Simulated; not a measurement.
# Ta2S4Sn2, Hartree-Fock: a self-consistent calculation at fixed positions

Program: an electronic-structure code (development build), plane waves with its own PAW datasets. The cell matches entry 1537225 of the Crystallography Open Database, at 0.989 times its volume per atom.

## Input

Lengths are in Å, energies in eV and positions fractional. Keys for the starting density, mixing and convergence are left out.

```yaml
crystal:
  lattice:
    - [1.6463, 2.851471, 0.0]
    - [-1.6463, 2.851471, 0.0]
    - [0.0, 0.0, 17.365406]
  atoms:
    - { symbol: Ta, position: [0.3333, 0.3334, 0.25] }
    - { symbol: Ta, position: [0.6666, 0.6667, 0.75] }
    - { symbol: S, position: [0.0, 0.0, 0.1606] }
    - { symbol: S, position: [0.0, 0.0, 0.6606] }
    - { symbol: S, position: [0.0, 0.0, 0.3394] }
    - { symbol: S, position: [0.0, 0.0, 0.8394] }
    - { symbol: Sn, position: [0.0, 0.0, 0.0] }
    - { symbol: Sn, position: [0.0, 0.0, 0.5] }
kpoints:
  mp_grid: { grid: [4, 4, 1], shift: [0, 0, 0] }
magnetization:
  spin_polarized: false
scf:
  occupations: { method: cold, width: 0.1942 }
hamiltonian:
  pseudopotentials: { kind: paw }
  xc: hf
basis:
  ecutwfc: 420
```

## Result

The hybrid ran on the mesh above. Its free energy and density were then corrected to a 6×6×1 mesh, by adding the change that a PBE run showed between the two meshes.

- Free energy: -35096.6618 eV per cell, -4387.0827 eV per atom (its zero depends on the PAW datasets)
- Valence electrons: 78
- k-points at the start of the run: 7
- Spin: not polarised

Electrons near each atom are the smooth valence density's integral over a sphere (radii in Å: Ta 1.40, S 1.32, Sn 1.40). The spheres may overlap, only waves up to 11 Å⁻¹ are summed, and the values aren't ionic charges.

| Atom | Electrons |
|---|---|
| Ta 1 | 11.26 |
| Ta 2 | 11.26 |
| S 3 | 5.69 |
| S 4 | 5.69 |
| S 5 | 5.69 |
| S 6 | 5.69 |
| Sn 7 | 12.01 |
| Sn 8 | 12.01 |

Long-wave Fourier components of the smooth valence density, as its integral over the cell times exp(-iG·r), in electrons:

| h k l | d, Å | Re | Im |
|---|---|---|---|
| 0 0 2 | 8.683 | -7.41 | 0.00 |
| 0 0 4 | 4.341 | 28.5 | 0.00 |
| 0 0 6 | 2.894 | 13.4 | 0.00 |
| 0 1 0 | 2.852 | 19.0 | 0.00 |
| 1 0 0 | 2.852 | 19.0 | 0.00 |
| 1 1 0 | 2.852 | 19.0 | 0.00 |
| 0 1 1 | 2.814 | -10.3 | 0.00 |
| 0 1 -1 | 2.814 | 10.3 | 0.00 |
| 1 0 1 | 2.814 | -10.3 | 0.00 |
| 1 0 -1 | 2.814 | 10.3 | 0.00 |
| 1 1 1 | 2.814 | 10.3 | 0.00 |
| 1 1 -1 | 2.814 | -10.3 | 0.00 |
| 0 1 2 | 2.709 | 16.6 | 0.00 |
| 0 1 -2 | 2.709 | 16.6 | 0.00 |

This state isn't known to be the ground state.
